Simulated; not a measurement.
# N12V4, PBE: a self-consistent calculation at fixed positions

Program: an electronic-structure code (development build), plane waves with its own PAW datasets. The cell is a known structure type with other elements put in, then strained and with its atoms displaced. It was generated, and needn't be a real material.

## Input

Lengths are in Å, energies in eV and positions fractional. Keys for the starting density, mixing and convergence are left out.

```yaml
crystal:
  lattice:
    - [4.826973, 0.053714, 0.018617]
    - [0.031385, 2.815558, -0.012328]
    - [0.036431, -0.041288, 9.201352]
  atoms:
    - { symbol: "N", position: [0.089538, 0.238557, 0.142419] }
    - { symbol: "N", position: [0.425441, 0.782715, 0.650156] }
    - { symbol: "N", position: [0.582734, 0.268748, 0.362518] }
    - { symbol: "N", position: [0.920194, 0.722725, 0.860102] }
    - { symbol: V, position: [0.415511, 0.246936, 0.90526] }
    - { symbol: V, position: [0.073885, 0.749777, 0.396206] }
    - { symbol: V, position: [0.930336, 0.270369, 0.598951] }
    - { symbol: V, position: [0.573171, 0.762272, 0.098678] }
    - { symbol: "N", position: [0.773072, 0.286678, 0.999628] }
    - { symbol: "N", position: [0.731128, 0.732029, 0.498788] }
    - { symbol: "N", position: [0.257495, 0.256873, 0.49457] }
    - { symbol: "N", position: [0.209013, 0.729604, 0.993379] }
    - { symbol: "N", position: [0.152657, 0.268, 0.75707] }
    - { symbol: "N", position: [0.347959, 0.766337, 0.240608] }
    - { symbol: "N", position: [0.652851, 0.248971, 0.750981] }
    - { symbol: "N", position: [0.83521, 0.726892, 0.242639] }
kpoints:
  mp_grid: { grid: [4, 6, 2], shift: [0.0, 0.0, 0.0] }
magnetization:
  spin_polarized: false
scf:
  occupations: { method: fermi_dirac }
  lower_state_search: "off"
hamiltonian:
  pseudopotentials: { kind: paw }
  xc: pbe
basis:
  ecutwfc: 420
```

## Result

- Free energy: -16229.4203 eV per cell, -1014.3388 eV per atom (its zero depends on the PAW datasets)
- Energy extrapolated to zero smearing: -16229.2636 eV per cell
- Valence electrons: 112
- k-points at the start of the run: 28
- Spin: not polarised

Electrons near each atom are the smooth valence density's integral over a sphere (radii in Å: N 1.02, V 1.40). The spheres may overlap, only waves up to 11 Å⁻¹ are summed, and the values aren't ionic charges.

| Atom | Electrons |
|---|---|
| N 1 | 4.35 |
| N 2 | 4.33 |
| N 3 | 4.33 |
| N 4 | 4.40 |
| V 5 | 14.19 |
| V 6 | 14.03 |
| V 7 | 14.08 |
| V 8 | 14.38 |
| N 9 | 4.94 |
| N 10 | 4.94 |
| N 11 | 5.01 |
| N 12 | 4.95 |
| N 13 | 4.85 |
| N 14 | 4.93 |
| N 15 | 4.80 |
| N 16 | 4.83 |

Long-wave Fourier components of the smooth valence density, as its integral over the cell times exp(-iG·r), in electrons:

| h k l | d, Å | Re | Im |
|---|---|---|---|
| 0 0 1 | 9.201 | 1.29 | -0.35 |
| 1 0 0 | 4.826 | 0.96 | -0.71 |
| 0 0 2 | 4.600 | 10.0 | 0.42 |
| 1 0 1 | 4.288 | -18.2 | -0.43 |
| 1 0 -1 | 4.260 | -18.7 | -1.18 |
| 1 0 2 | 3.343 | 9.97 | 0.81 |
| 1 0 -2 | 3.317 | -8.85 | -0.86 |
| 0 0 3 | 3.067 | -0.10 | -0.16 |
| 0 1 0 | 2.815 | -2.39 | -0.04 |
| 0 1 -1 | 2.699 | -20.5 | 1.22 |
| 0 1 1 | 2.685 | 21.4 | -0.46 |
| 1 0 3 | 2.598 | 0.97 | 1.03 |
| 1 0 -3 | 2.579 | -0.13 | -0.79 |
| 1 1 0 | 2.455 | -3.57 | -1.98 |

This state isn't known to be the ground state.
